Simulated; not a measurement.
# F8Sc2Tb2, PBE: a self-consistent calculation at fixed positions

Program: an electronic-structure code (development build), plane waves with its own PAW datasets. The cell is a known structure type with other elements put in, then strained and with its atoms displaced. It was generated, and needn't be a real material.

## Input

Lengths are in Å, energies in eV and positions fractional. Keys for the starting density, mixing and convergence are left out.

```yaml
crystal:
  lattice:
    - [-0.044687, 5.32425, 0.032296]
    - [5.372957, -0.044687, -0.012839]
    - [2.67712, 2.607116, -5.462476]
  atoms:
    - { symbol: F, position: [0.135292, 0.353823, 0.912309] }
    - { symbol: F, position: [0.782636, 0.979132, 0.432475] }
    - { symbol: F, position: [0.470572, 0.732074, 0.949049] }
    - { symbol: F, position: [0.265142, 0.620947, 0.420569] }
    - { symbol: F, position: [0.878838, 0.63391, 0.1284] }
    - { symbol: F, position: [0.161754, 0.023585, 0.601623] }
    - { symbol: F, position: [0.56002, 0.252114, 0.069854] }
    - { symbol: F, position: [0.785245, 0.291813, 0.615959] }
    - { symbol: Sc, position: [0.931829, 0.633779, 0.68527] }
    - { symbol: Sc, position: [0.122248, 0.37297, 0.22243] }
    - { symbol: Tb, position: [0.404711, 0.080442, 0.751517] }
    - { symbol: Tb, position: [0.650538, 0.889805, 0.223265] }
kpoints:
  mp_grid: { grid: [4, 4, 4], shift: [0.0, 0.0, 0.5] }
magnetization:
  spin_polarized: false
scf:
  occupations: { method: fermi_dirac }
  lower_state_search: "off"
hamiltonian:
  pseudopotentials: { kind: paw }
  xc: pbe
basis:
  ecutwfc: 420
```

## Result

- Free energy: -30629.4519 eV per cell, -2552.4543 eV per atom (its zero depends on the PAW datasets)
- Energy extrapolated to zero smearing: -30628.6252 eV per cell
- Valence electrons: 116
- k-points at the start of the run: 32
- Spin: not polarised

Electrons near each atom are the smooth valence density's integral over a sphere (radii in Å: F 0.96, Sc 1.40, Tb 1.40). The spheres may overlap, only waves up to 11 Å⁻¹ are summed, and the values aren't ionic charges.

| Atom | Electrons |
|---|---|
| F 1 | 6.75 |
| F 2 | 6.81 |
| F 3 | 6.82 |
| F 4 | 6.80 |
| F 5 | 6.82 |
| F 6 | 6.80 |
| F 7 | 6.79 |
| F 8 | 6.81 |
| Sc 9 | 9.71 |
| Sc 10 | 9.74 |
| Tb 11 | 17.66 |
| Tb 12 | 17.73 |

Long-wave Fourier components of the smooth valence density, as its integral over the cell times exp(-iG·r), in electrons:

| h k l | d, Å | Re | Im |
|---|---|---|---|
| 0 0 1 | 5.472 | 1.24 | 0.02 |
| 0 1 1 | 4.831 | 4.59 | 3.41 |
| 0 1 0 | 4.814 | 11.0 | 0.39 |
| 1 0 0 | 4.810 | -5.67 | 2.86 |
| 1 0 1 | 4.765 | 4.93 | -1.51 |
| 1 -1 0 | 3.813 | -12.6 | 7.51 |
| 1 1 1 | 3.750 | -0.80 | 0.44 |
| 1 -1 -1 | 3.146 | -28.9 | 9.48 |
| 1 -1 1 | 3.111 | 33.2 | -5.70 |
| 1 1 0 | 3.101 | -31.8 | 5.66 |
| 1 1 2 | 3.086 | 33.3 | 6.25 |
| 1 0 -1 | 3.026 | -24.8 | -0.33 |
| 0 1 2 | 3.024 | -15.8 | -0.83 |
| 0 1 -1 | 3.011 | -19.9 | -6.06 |

This state isn't known to be the ground state.
